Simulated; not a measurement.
# Cl8SbI3, a composed functional: a self-consistent calculation at fixed positions

Program: an electronic-structure code (development build), plane waves with its own PAW datasets. The cell is strained, with displaced atoms. It was generated, and needn't be a real material.

## Input

Lengths are in Å, energies in eV and positions fractional. Keys for the starting density, mixing and convergence are left out.

```yaml
crystal:
  lattice:
    - [6.75862, 0.068069, 0.138375]
    - [1.060449, 7.025048, 0.099319]
    - [1.078632, 0.175958, 7.913932]
  atoms:
    - { symbol: Cl, position: [0.50469, 0.244843, 0.91573] }
    - { symbol: Cl, position: [0.496813, 0.757221, 0.086374] }
    - { symbol: Cl, position: [0.834262, 0.224301, 0.499823] }
    - { symbol: Cl, position: [0.165248, 0.770486, 0.511048] }
    - { symbol: Cl, position: [0.72411, 0.707487, 0.434628] }
    - { symbol: Cl, position: [0.272255, 0.300647, 0.564584] }
    - { symbol: Sb, position: [0.00717, 0.505919, 0.496247] }
    - { symbol: I, position: [0.994973, 0.004177, 0.994751] }
    - { symbol: I, position: [0.659004, 0.236499, 0.171979] }
    - { symbol: I, position: [0.349202, 0.76231, 0.826661] }
    - { symbol: Cl, position: [0.118227, 0.466747, 0.20063] }
    - { symbol: Cl, position: [0.893258, 0.539232, 0.805609] }
kpoints:
  mp_grid: { grid: [3, 3, 3], shift: [0.0, 0.0, 0.0] }
magnetization:
  spin_polarized: false
scf:
  occupations: { method: fermi_dirac }
  lower_state_search: "off"
hamiltonian:
  pseudopotentials: { kind: paw }
  xc: { exchange: { rpbe: 0.57, rpw86: 0.43 }, correlation: pbe }
basis:
  ecutwfc: 420
```

## Result

- Free energy: -37843.6195 eV per cell, -3153.6350 eV per atom (its zero depends on the PAW datasets)
- Energy extrapolated to zero smearing: -37843.6184 eV per cell
- Valence electrons: 122
- k-points at the start of the run: 14
- Spin: not polarised

Electrons near each atom are the smooth valence density's integral over a sphere (radii in Å: Cl 1.28, Sb 1.40, I 1.40). The spheres may overlap, only waves up to 11 Å⁻¹ are summed, and the values aren't ionic charges.

| Atom | Electrons |
|---|---|
| Cl 1 | 6.13 |
| Cl 2 | 6.12 |
| Cl 3 | 6.18 |
| Cl 4 | 6.25 |
| Cl 5 | 6.25 |
| Cl 6 | 6.29 |
| Sb 7 | 13.33 |
| I 8 | 15.00 |
| I 9 | 14.92 |
| I 10 | 14.92 |
| Cl 11 | 6.22 |
| Cl 12 | 6.19 |

Long-wave Fourier components of the smooth valence density, as its integral over the cell times exp(-iG·r), in electrons:

| h k l | d, Å | Re | Im |
|---|---|---|---|
| 0 0 1 | 7.888 | 7.27 | 0.54 |
| 0 1 0 | 7.011 | -8.87 | 0.44 |
| 1 0 0 | 6.600 | 12.7 | 0.08 |
| 1 0 1 | 5.479 | 1.57 | 1.48 |
| 0 1 1 | 5.325 | 8.03 | -0.24 |
| 1 1 0 | 5.220 | 13.6 | 1.43 |
| 0 1 -1 | 5.159 | 42.1 | -1.51 |
| 1 0 -1 | 4.728 | -32.3 | 1.13 |
| 1 1 1 | 4.667 | 42.0 | -0.55 |
| 1 -1 0 | 4.476 | -25.1 | 2.11 |
| 1 1 -1 | 4.095 | 16.9 | -1.74 |
| 1 -1 1 | 4.035 | 10.2 | 0.80 |
| 0 0 2 | 3.944 | 21.6 | 0.85 |
| 1 -1 -1 | 3.765 | 8.34 | -0.25 |

This state isn't known to be the ground state.
